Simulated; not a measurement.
# Be3NdTl2, PBE +U: a self-consistent calculation at fixed positions

Program: an electronic-structure code (development build), plane waves with its own PAW datasets. The cell is a known structure type with other elements put in, at an estimated volume. It was generated, and needn't be a real material.

## Input

Lengths are in Å, energies in eV and positions fractional. Keys for the starting density, mixing and convergence are left out.

```yaml
crystal:
  lattice:
    - [2.23172, 3.86545, 0.0]
    - [-2.23172, 3.86545, 0.0]
    - [0.0, 0.0, 7.109548]
  atoms:
    - { symbol: Be, position: [0.3333, 0.3334, 0.641] }
    - { symbol: Be, position: [0.6667, 0.6666, 0.359] }
    - { symbol: Be, position: [0.0, 0.0, 0.5] }
    - { symbol: Nd, position: [0.0, 0.0, 0.0], spin: 3.0 }
    - { symbol: Tl, position: [0.3333, 0.3334, 0.25062] }
    - { symbol: Tl, position: [0.6667, 0.6666, 0.74938] }
kpoints:
  mp_grid: { grid: [5, 5, 3], shift: [0.0, 0.0, 0.0] }
magnetization:
  spin_polarized: true
scf:
  occupations: { method: cold, width: 0.0992 }
hamiltonian:
  pseudopotentials: { kind: paw }
  xc: pbe
  hubbard:
    sites: [{ species: Nd, l: f, u_eff: 4.05 }]
    projectors: all-electron-ortho-atomic
basis:
  ecutwfc: 420
```

## Result

- Free energy: -30494.6393 eV per cell, -5082.4399 eV per atom (its zero depends on the PAW datasets)
- Energy extrapolated to zero smearing: -30494.6392 eV per cell
- Valence electrons: 46
- k-points at the start of the run: 38 (the crystal's symmetry wasn't imposed)
- Spin: collinear
- Total spin moment of the cell: about 3.5 μB

Electrons near each atom are the smooth valence density's integral over a sphere (radii in Å: Be 1.31, Nd 1.40, Tl 1.40). The spheres may overlap, only waves up to 11 Å⁻¹ are summed, and the values aren't ionic charges. The spin moments are the program's own, from other spheres that don't overlap.

| Atom | Electrons | Spin moment, μB |
|---|---|---|
| Be 1 | 1.48 | 0.02 |
| Be 2 | 1.48 | 0.02 |
| Be 3 | 1.32 | -0.01 |
| Nd 4 | 11.48 | 3.16 |
| Tl 5 | 11.46 | 0.02 |
| Tl 6 | 11.46 | 0.02 |

Eigenvalues of the Hubbard occupation matrices (spin up; spin down):

- Nd 4 4f: 0.02 0.02 0.03 0.03 1.00 1.00 1.00; 0.00 0.00 0.00 0.00 0.01 0.01 0.01

Long-wave Fourier components of the smooth valence density, as its integral over the cell times exp(-iG·r), in electrons:

| h k l | d, Å | Re | Im |
|---|---|---|---|
| 0 0 1 | 7.109 | 8.25 | 0.00 |
| 0 1 0 | 3.865 | -0.27 | 0.00 |
| 1 0 0 | 3.865 | -0.26 | 0.00 |
| 1 1 0 | 3.865 | -0.27 | 0.00 |
| 0 0 2 | 3.555 | -8.07 | 0.00 |
| 0 1 1 | 3.396 | -5.36 | 0.00 |
| 0 1 -1 | 3.396 | 19.8 | 0.00 |
| 1 0 1 | 3.396 | -5.37 | 0.00 |
| 1 0 -1 | 3.396 | 19.8 | 0.00 |
| 1 1 1 | 3.396 | 19.8 | 0.00 |
| 1 1 -1 | 3.396 | -5.37 | 0.00 |
| 0 1 2 | 2.617 | 11.1 | 0.00 |
| 0 1 -2 | 2.617 | 11.9 | 0.00 |
| 1 0 2 | 2.617 | 11.0 | 0.00 |

A later search on this cell and these settings reached a lower state, so the state above isn't the ground state. An open f shell has many self-consistent states, and a run often ends in a higher one.
